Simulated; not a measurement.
# Er4Co2Si4, PBE +U: a self-consistent calculation at fixed positions

Program: an electronic-structure code (development build), plane waves with its own PAW datasets. The cell matches entry 1532883 of the Crystallography Open Database, at 0.974 times its volume per atom.

## Input

Lengths are in Å, energies in eV and positions fractional. Keys for the starting density, mixing and convergence are left out.

```yaml
crystal:
  lattice:
    - [5.09666945, 2.03866778, 0.0]
    - [5.09666945, -2.03866778, 0.0]
    - [4.69672585, 0.0, -8.59654766]
  atoms:
    - { symbol: Er, position: [0.00122, 0.00122, 0.67216] }
    - { symbol: Er, position: [0.99878, 0.99878, 0.32784] }
    - { symbol: Co, position: [0.2732, 0.2732, 0.3711] }
    - { symbol: Co, position: [0.7268, 0.7268, 0.6289] }
    - { symbol: Si, position: [0.4911, 0.4911, 0.8772] }
    - { symbol: Si, position: [0.5089, 0.5089, 0.1228] }
    - { symbol: Si, position: [0.3535, 0.3535, 0.565] }
    - { symbol: Si, position: [0.6465, 0.6465, 0.435] }
    - { symbol: Er, position: [0.18766, 0.18766, 0.89233] }
    - { symbol: Er, position: [0.81234, 0.81234, 0.10767] }
kpoints:
  mp_grid: { grid: [5, 5, 2], shift: [0.0, 0.0, 0.0] }
magnetization:
  spin_polarized: true
scf:
  occupations: { method: fermi_dirac }
hamiltonian:
  pseudopotentials: { kind: paw }
  xc: pbe
  hubbard:
    projectors: all-electron-ortho-atomic
    sites: [{ species: Er, l: f, u_eff: 5.6 }]
basis:
  ecutwfc: 420
```

## Result

- Free energy: -61149.2326 eV per cell, -6114.9233 eV per atom (its zero depends on the PAW datasets)
- Energy extrapolated to zero smearing: -61149.1132 eV per cell
- Valence electrons: 138
- k-points at the start of the run: 26 (the crystal's symmetry wasn't imposed)
- Spin: collinear
- Total spin moment of the cell: about 12.5 μB

Electrons near each atom are the smooth valence density's integral over a sphere (radii in Å: Er 1.40, Co 1.39, Si 1.40). The spheres may overlap, only waves up to 11 Å⁻¹ are summed, and the values aren't ionic charges. The spin moments are the program's own, from other spheres that don't overlap.

| Atom | Electrons | Spin moment, μB |
|---|---|---|
| Er 1 | 19.96 | 3.03 |
| Er 2 | 19.96 | 3.03 |
| Co 3 | 16.96 | -0.08 |
| Co 4 | 16.96 | -0.08 |
| Si 5 | 3.55 | -0.01 |
| Si 6 | 3.55 | -0.01 |
| Si 7 | 3.66 | 0.00 |
| Si 8 | 3.66 | 0.00 |
| Er 9 | 19.94 | 3.08 |
| Er 10 | 19.94 | 3.08 |

Long-wave Fourier components of the smooth valence density, as its integral over the cell times exp(-iG·r), in electrons:

| h k l | d, Å | Re | Im |
|---|---|---|---|
| 0 0 1 | 8.597 | -11.1 | 0.00 |
| 1 1 1 | 5.091 | 8.14 | 0.00 |
| 1 1 0 | 4.473 | -14.5 | 0.00 |
| 0 0 2 | 4.298 | -10.3 | 0.00 |
| 1 1 2 | 4.294 | -6.27 | 0.00 |
| 0 1 0 | 3.710 | 35.2 | 0.00 |
| 1 0 0 | 3.710 | 35.2 | 0.00 |
| 0 1 1 | 3.683 | -3.02 | 0.00 |
| 1 0 1 | 3.683 | -3.02 | 0.00 |
| 1 1 -1 | 3.362 | -29.2 | 0.00 |
| 1 1 3 | 3.212 | 39.8 | 0.00 |
| 0 1 -1 | 3.184 | -2.71 | 0.00 |
| 1 0 -1 | 3.184 | -2.71 | 0.00 |
| 0 1 2 | 3.134 | 35.8 | 0.00 |

This state isn't known to be the ground state. An open f shell has many self-consistent states, and a run often ends in a higher one.
